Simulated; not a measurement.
# PbNCa3, a composed functional: a self-consistent calculation at fixed positions

Program: an electronic-structure code (development build), plane waves with its own PAW datasets. The cell matches entry 1527233 of the Crystallography Open Database, at 1.043 times its volume per atom.

## Input

Lengths are in Å, energies in eV and positions fractional. Keys for the starting density, mixing and convergence are left out.

```yaml
crystal:
  lattice:
    - [5.024837, 0.0, 0.0]
    - [0.0, 5.024837, 0.0]
    - [0.0, 0.0, 5.024837]
  atoms:
    - { symbol: Pb, position: [0.5, 0.5, 0.5] }
    - { symbol: "N", position: [0.0, 0.0, 0.0] }
    - { symbol: Ca, position: [0.0, 0.5, 0.5] }
    - { symbol: Ca, position: [0.5, 0.0, 0.5] }
    - { symbol: Ca, position: [0.5, 0.5, 0.0] }
kpoints:
  mp_grid: { grid: [4, 4, 4], shift: [0.0, 0.0, 0.0] }
magnetization:
  spin_polarized: false
scf:
  occupations: { method: fermi_dirac }
  lower_state_search: "off"
hamiltonian:
  pseudopotentials: { kind: paw }
  xc:
    exchange: { pbe: { weight: 1.0, kappa: 0.459, mu: 0.2422 } }
    correlation: pbesol
basis:
  ecutwfc: 420
```

## Result

- Free energy: -17771.4234 eV per cell, -3554.2847 eV per atom (its zero depends on the PAW datasets)
- Energy extrapolated to zero smearing: -17771.3737 eV per cell
- Valence electrons: 49
- k-points at the start of the run: 10
- Spin: not polarised

Electrons near each atom are the smooth valence density's integral over a sphere (radii in Å: Pb 1.40, N 1.02, Ca 1.40). The spheres may overlap, only waves up to 11 Å⁻¹ are summed, and the values aren't ionic charges.

| Atom | Electrons |
|---|---|
| Pb 1 | 12.97 |
| N 2 | 4.24 |
| Ca 3 | 8.80 |
| Ca 4 | 8.80 |
| Ca 5 | 8.80 |

Long-wave Fourier components of the smooth valence density, as its integral over the cell times exp(-iG·r), in electrons:

| h k l | d, Å | Re | Im |
|---|---|---|---|
| 0 0 1 | 5.025 | -14.3 | 0.00 |
| 0 1 0 | 5.025 | -14.3 | 0.00 |
| 1 0 0 | 5.025 | -14.3 | 0.00 |
| 0 1 1 | 3.553 | 6.53 | 0.00 |
| 0 1 -1 | 3.553 | 6.53 | 0.00 |
| 1 0 1 | 3.553 | 6.53 | 0.00 |
| 1 0 -1 | 3.553 | 6.53 | 0.00 |
| 1 1 0 | 3.553 | 6.53 | 0.00 |
| 1 -1 0 | 3.553 | 6.53 | 0.00 |
| 1 1 1 | 2.901 | 12.4 | 0.00 |
| 1 1 -1 | 2.901 | 12.4 | 0.00 |
| 1 -1 1 | 2.901 | 12.4 | 0.00 |
| 1 -1 -1 | 2.901 | 12.4 | 0.00 |
| 0 0 2 | 2.512 | 23.0 | 0.00 |

This state isn't known to be the ground state.
